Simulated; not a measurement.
# O8Pd2Ag4Ge2, a composed functional: a self-consistent calculation at fixed positions

Program: an electronic-structure code (development build), plane waves with its own PAW datasets. The cell is a known structure type with other elements put in, at an estimated volume. It was generated, and needn't be a real material.

## Input

Lengths are in Å, energies in eV and positions fractional. Keys for the starting density, mixing and convergence are left out.

```yaml
crystal:
  lattice:
    - [7.174038, 0.0, 0.0]
    - [0.0, 5.647287, 0.0]
    - [0.023771, 0.0, 5.537191]
  atoms:
    - { symbol: O, position: [0.265, 0.773, 0.337] }
    - { symbol: O, position: [0.765, 0.227, 0.837] }
    - { symbol: Pd, position: [0.014, 0.189, 0.004] }
    - { symbol: Pd, position: [0.514, 0.811, 0.504] }
    - { symbol: O, position: [0.737, 0.647, 0.427] }
    - { symbol: O, position: [0.237, 0.353, 0.927] }
    - { symbol: O, position: [0.537, 0.109, 0.391] }
    - { symbol: O, position: [0.037, 0.891, 0.891] }
    - { symbol: Ag, position: [0.75, 0.698, 0.0] }
    - { symbol: Ag, position: [0.25, 0.302, 0.5] }
    - { symbol: Ge, position: [0.261, 0.684, 0.001] }
    - { symbol: Ge, position: [0.761, 0.316, 0.501] }
    - { symbol: O, position: [0.927, 0.167, 0.334] }
    - { symbol: O, position: [0.427, 0.833, 0.834] }
    - { symbol: Ag, position: [0.501, 0.199, 0.012] }
    - { symbol: Ag, position: [0.001, 0.801, 0.512] }
kpoints:
  mp_grid: { grid: [3, 3, 3], shift: [0.0, 0.0, 0.0] }
magnetization:
  spin_polarized: false
scf:
  occupations: { method: fermi_dirac, width: 0.0779 }
  lower_state_search: "off"
hamiltonian:
  pseudopotentials: { kind: paw }
  xc:
    exchange: { pbe: { weight: 1.0, kappa: 0.849, mu: 0.2126 } }
    correlation: lda
basis:
  ecutwfc: 420
```

## Result

- Free energy: -57835.5342 eV per cell, -3614.7209 eV per atom (its zero depends on the PAW datasets)
- Energy extrapolated to zero smearing: -57835.3927 eV per cell
- Valence electrons: 188
- k-points at the start of the run: 10
- Spin: not polarised

Electrons near each atom are the smooth valence density's integral over a sphere (radii in Å: O 0.95, Pd 1.40, Ag 1.40, Ge 1.40). The spheres may overlap, only waves up to 11 Å⁻¹ are summed, and the values aren't ionic charges.

| Atom | Electrons |
|---|---|
| O 1 | 5.66 |
| O 2 | 5.66 |
| Pd 3 | 18.11 |
| Pd 4 | 18.11 |
| O 5 | 5.72 |
| O 6 | 5.72 |
| O 7 | 5.73 |
| O 8 | 5.73 |
| Ag 9 | 17.85 |
| Ag 10 | 17.85 |
| Ge 11 | 13.82 |
| Ge 12 | 13.82 |
| O 13 | 5.80 |
| O 14 | 5.80 |
| Ag 15 | 18.18 |
| Ag 16 | 18.18 |

Long-wave Fourier components of the smooth valence density, as its integral over the cell times exp(-iG·r), in electrons:

| h k l | d, Å | Re | Im |
|---|---|---|---|
| 0 1 0 | 5.647 | 10.8 | 0.00 |
| 1 1 0 | 4.437 | -3.25 | -1.97 |
| 1 -1 0 | 4.437 | 3.25 | 1.97 |
| 1 0 1 | 4.393 | 1.58 | -0.86 |
| 1 0 -1 | 4.374 | -0.41 | -3.16 |
| 0 1 1 | 3.954 | -2.11 | -8.65 |
| 0 1 -1 | 3.954 | 2.11 | -8.65 |
| 2 0 0 | 3.587 | 0.44 | 1.59 |
| 1 1 1 | 3.467 | 3.65 | 3.10 |
| 1 -1 1 | 3.467 | 3.65 | 3.10 |
| 1 1 -1 | 3.458 | 5.24 | 0.86 |
| 1 -1 -1 | 3.458 | 5.24 | 0.86 |
| 2 1 0 | 3.028 | 45.5 | -1.15 |
| 2 -1 0 | 3.028 | 45.5 | -1.15 |

This state isn't known to be the ground state.
